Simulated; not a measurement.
# Si2CoCdDy, PBE: a self-consistent calculation at fixed positions

Program: an electronic-structure code (development build), plane waves with its own PAW datasets. The cell is a crystal's, with a point defect. It was generated, and needn't be a real material.

## Input

Lengths are in Å, energies in eV and positions fractional. Keys for the starting density, mixing and convergence are left out.

```yaml
crystal:
  lattice:
    - [0.002967, 4.187253, -0.082617]
    - [4.068237, 0.002967, 0.011177]
    - [2.02158, 2.198759, -5.275452]
  atoms:
    - { symbol: Si, position: [0.36825, 0.377197, 0.241944] }
    - { symbol: Si, position: [0.605736, 0.601141, 0.774048] }
    - { symbol: Co, position: [0.750746, 0.283327, 0.494317] }
    - { symbol: Cd, position: [0.252818, 0.746113, 0.502587] }
    - { symbol: Dy, position: [0.00948, 0.998716, 0.000798] }
kpoints:
  mp_grid: { grid: [5, 5, 4], shift: [0.5, 0.0, 0.0] }
magnetization:
  spin_polarized: false
scf:
  occupations: { method: fermi_dirac }
  lower_state_search: "off"
hamiltonian:
  pseudopotentials: { kind: paw }
  xc: pbe
basis:
  ecutwfc: 420
```

## Result

- Free energy: -25255.5390 eV per cell, -5051.1078 eV per atom (its zero depends on the PAW datasets)
- Energy extrapolated to zero smearing: -25255.1147 eV per cell
- Valence electrons: 65
- k-points at the start of the run: 51
- Spin: not polarised

Electrons near each atom are the smooth valence density's integral over a sphere (radii in Å: Si 1.40, Co 1.39, Cd 1.40, Dy 1.40). The spheres may overlap, only waves up to 11 Å⁻¹ are summed, and the values aren't ionic charges.

| Atom | Electrons |
|---|---|
| Si 1 | 3.59 |
| Si 2 | 3.53 |
| Co 3 | 16.68 |
| Cd 4 | 19.15 |
| Dy 5 | 17.87 |

Long-wave Fourier components of the smooth valence density, as its integral over the cell times exp(-iG·r), in electrons:

| h k l | d, Å | Re | Im |
|---|---|---|---|
| 0 0 1 | 5.237 | -15.3 | -0.38 |
| 1 0 1 | 3.940 | 12.9 | 0.35 |
| 1 0 0 | 3.834 | 11.7 | -2.47 |
| 0 1 0 | 3.799 | 8.53 | 1.57 |
| 0 1 1 | 3.785 | 14.5 | -1.55 |
| 1 1 1 | 2.919 | -11.1 | 1.88 |
| 1 -1 0 | 2.915 | -11.1 | -2.81 |
| 1 0 2 | 2.734 | 11.3 | -1.46 |
| 0 1 -1 | 2.656 | 15.7 | -0.63 |
| 0 1 2 | 2.642 | 10.8 | 0.60 |
| 1 0 -1 | 2.630 | 11.8 | 0.00 |
| 0 0 2 | 2.618 | 33.8 | 0.47 |
| 1 -1 1 | 2.582 | 34.6 | 1.24 |
| 1 1 2 | 2.576 | 34.7 | -2.67 |

This state isn't known to be the ground state.
